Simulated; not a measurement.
# Rb4F12V4, a composed functional: a self-consistent calculation at fixed positions

Program: an electronic-structure code (development build), plane waves with its own PAW datasets. The cell is disordered. It was generated, and needn't be a real material.

## Input

Lengths are in Å, energies in eV and positions fractional. Keys for the starting density, mixing and convergence are left out.

```yaml
crystal:
  lattice:
    - [6.346753, -1.639132, -1.177119]
    - [1.380188, 6.189673, 0.10669]
    - [1.140285, -1.418151, 7.692259]
  atoms:
    - { symbol: Rb, position: [0.649847, 0.786874, 0.336652] }
    - { symbol: Rb, position: [0.644535, 0.342689, 0.001433] }
    - { symbol: Rb, position: [0.885665, 0.242604, 0.586394] }
    - { symbol: Rb, position: [0.135096, 0.107314, 0.969407] }
    - { symbol: F, position: [0.020355, 0.74863, 0.4896] }
    - { symbol: F, position: [0.40942, 0.811201, 0.904738] }
    - { symbol: F, position: [0.135766, 0.715052, 0.10332] }
    - { symbol: F, position: [0.631823, 0.926442, 0.903339] }
    - { symbol: F, position: [0.836474, 0.658648, 0.600167] }
    - { symbol: F, position: [0.211293, 0.743977, 0.789193] }
    - { symbol: F, position: [0.003869, 0.536761, 0.977639] }
    - { symbol: F, position: [0.45772, 0.022189, 0.773464] }
    - { symbol: F, position: [0.378955, 0.692543, 0.075829] }
    - { symbol: F, position: [0.912045, 0.603851, 0.800792] }
    - { symbol: F, position: [0.072492, 0.616146, 0.643397] }
    - { symbol: F, position: [0.802734, 0.764633, 0.949649] }
    - { symbol: V, position: [0.328151, 0.424159, 0.712638], spin: 2.0 }
    - { symbol: V, position: [0.107112, 0.481351, 0.291895], spin: 2.0 }
    - { symbol: V, position: [0.197963, 0.960778, 0.341308], spin: 2.0 }
    - { symbol: V, position: [0.475719, 0.310475, 0.381353], spin: 2.0 }
kpoints:
  mp_grid: { grid: [3, 3, 3], shift: [0.5, 0.0, 0.0] }
magnetization:
  spin_polarized: true
scf:
  occupations: { method: methfessel_paxton, width: 0.1299 }
hamiltonian:
  pseudopotentials: { kind: paw }
  xc: { exchange: r2scan, correlation: pbe }
basis:
  ecutwfc: 500
```

## Result

- Free energy: -34449.9791 eV per cell, -1722.4990 eV per atom (its zero depends on the PAW datasets)
- Energy extrapolated to zero smearing: -34449.9818 eV per cell
- Valence electrons: 172
- k-points at the start of the run: 14
- Spin: collinear
- Total spin moment of the cell: about -0.1 μB

Electrons near each atom are the smooth valence density's integral over a sphere (radii in Å: Rb 1.40, F 0.96, V 1.40). The spheres may overlap, only waves up to 11 Å⁻¹ are summed, and the values aren't ionic charges. The spin moments are the program's own, from other spheres that don't overlap.

| Atom | Electrons | Spin moment, μB |
|---|---|---|
| Rb 1 | 7.51 | -0.03 |
| Rb 2 | 7.52 | 0.00 |
| Rb 3 | 7.54 | 0.02 |
| Rb 4 | 7.53 | 0.00 |
| F 5 | 6.86 | -0.01 |
| F 6 | 6.72 | 0.66 |
| F 7 | 6.81 | 0.14 |
| F 8 | 6.71 | 0.55 |
| F 9 | 6.84 | -0.22 |
| F 10 | 6.75 | -0.06 |
| F 11 | 6.78 | -0.21 |
| F 12 | 6.72 | 0.15 |
| F 13 | 6.75 | 0.37 |
| F 14 | 6.74 | -0.76 |
| F 15 | 6.90 | -0.42 |
| F 16 | 6.71 | 0.07 |
| V 17 | 11.74 | 2.53 |
| V 18 | 11.72 | 2.41 |
| V 19 | 11.75 | -2.46 |
| V 20 | 11.87 | -3.01 |

Long-wave Fourier components of the smooth valence density, as its integral over the cell times exp(-iG·r), in electrons:

| h k l | d, Å | Re | Im |
|---|---|---|---|
| 0 0 1 | 7.840 | 7.49 | 12.7 |
| 1 0 0 | 6.655 | 12.5 | -24.1 |
| 0 1 0 | 6.287 | -19.8 | 31.0 |
| 0 1 -1 | 5.241 | 13.1 | 18.7 |
| 1 0 1 | 5.087 | -16.8 | 1.01 |
| 1 0 -1 | 5.061 | -0.77 | 1.17 |
| 1 -1 0 | 4.652 | -21.3 | -17.3 |
| 0 1 1 | 4.626 | -1.90 | 11.0 |
| 1 1 0 | 4.493 | -17.6 | 20.8 |
| 1 -1 1 | 4.184 | -14.5 | 4.81 |
| 1 1 -1 | 4.054 | 6.30 | -0.46 |
| 0 0 2 | 3.920 | 0.99 | 23.9 |
| 1 -1 -1 | 3.840 | -10.6 | 21.1 |
| 1 1 1 | 3.759 | -6.01 | -25.7 |

This state isn't known to be the ground state.
